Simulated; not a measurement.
# CuF6Rb2, PBEsol: a self-consistent calculation at fixed positions

Program: an electronic-structure code (development build), plane waves with its own PAW datasets. The cell is a known structure type with other elements put in, then strained and with its atoms displaced. It was generated, and needn't be a real material.

## Input

Lengths are in Å, energies in eV and positions fractional. Keys for the starting density, mixing and convergence are left out.

```yaml
crystal:
  lattice:
    - [-0.01314, 4.309316, 4.364715]
    - [4.384556, -0.090417, 4.441992]
    - [4.246034, 4.24807, 0.048105]
  atoms:
    - { symbol: Cu, position: [0.96604, 0.028832, 0.001905] }
    - { symbol: F, position: [0.788007, 0.180546, 0.259822] }
    - { symbol: F, position: [0.203668, 0.841864, 0.154369] }
    - { symbol: F, position: [0.193026, 0.814075, 0.793918] }
    - { symbol: F, position: [0.827551, 0.227305, 0.770121] }
    - { symbol: F, position: [0.20739, 0.232782, 0.789247] }
    - { symbol: F, position: [0.794991, 0.803296, 0.206595] }
    - { symbol: Rb, position: [0.293065, 0.208765, 0.246191] }
    - { symbol: Rb, position: [0.766632, 0.737821, 0.745333] }
kpoints:
  mp_grid: { grid: [4, 4, 4], shift: [0.5, 0.5, 0.5] }
magnetization:
  spin_polarized: false
scf:
  occupations: { method: fermi_dirac }
  lower_state_search: "off"
hamiltonian:
  pseudopotentials: { kind: paw }
  xc: pbesol
basis:
  ecutwfc: 420
```

## Result

- Free energy: -17825.2023 eV per cell, -1980.5780 eV per atom (its zero depends on the PAW datasets)
- Energy extrapolated to zero smearing: -17825.1130 eV per cell
- Valence electrons: 79
- k-points at the start of the run: 32
- Spin: not polarised

Electrons near each atom are the smooth valence density's integral over a sphere (radii in Å: Cu 1.40, F 0.96, Rb 1.40). The spheres may overlap, only waves up to 11 Å⁻¹ are summed, and the values aren't ionic charges.

| Atom | Electrons |
|---|---|
| Cu 1 | 21.60 |
| F 2 | 6.67 |
| F 3 | 6.70 |
| F 4 | 6.64 |
| F 5 | 6.79 |
| F 6 | 6.61 |
| F 7 | 6.70 |
| Rb 8 | 7.45 |
| Rb 9 | 7.45 |

Long-wave Fourier components of the smooth valence density, as its integral over the cell times exp(-iG·r), in electrons:

| h k l | d, Å | Re | Im |
|---|---|---|---|
| 0 1 0 | 5.131 | 30.3 | -4.05 |
| 1 0 0 | 5.012 | 27.5 | 3.40 |
| 1 1 1 | 4.989 | 27.5 | -0.69 |
| 0 0 1 | 4.917 | 25.7 | 0.71 |
| 1 1 0 | 4.378 | 17.5 | -0.83 |
| 1 0 1 | 4.322 | 19.9 | 2.57 |
| 0 1 1 | 4.319 | 18.5 | -4.74 |
| 1 2 1 | 3.119 | 14.8 | -1.14 |
| 1 -1 0 | 3.110 | 16.0 | 2.38 |
| 0 1 -1 | 3.085 | 15.8 | 5.63 |
| 2 1 1 | 3.067 | 16.1 | 3.89 |
| 1 0 -1 | 3.031 | 13.2 | -4.30 |
| 1 1 2 | 3.003 | 15.6 | 0.79 |
| 1 2 0 | 2.668 | 14.1 | -1.74 |

This state isn't known to be the ground state.
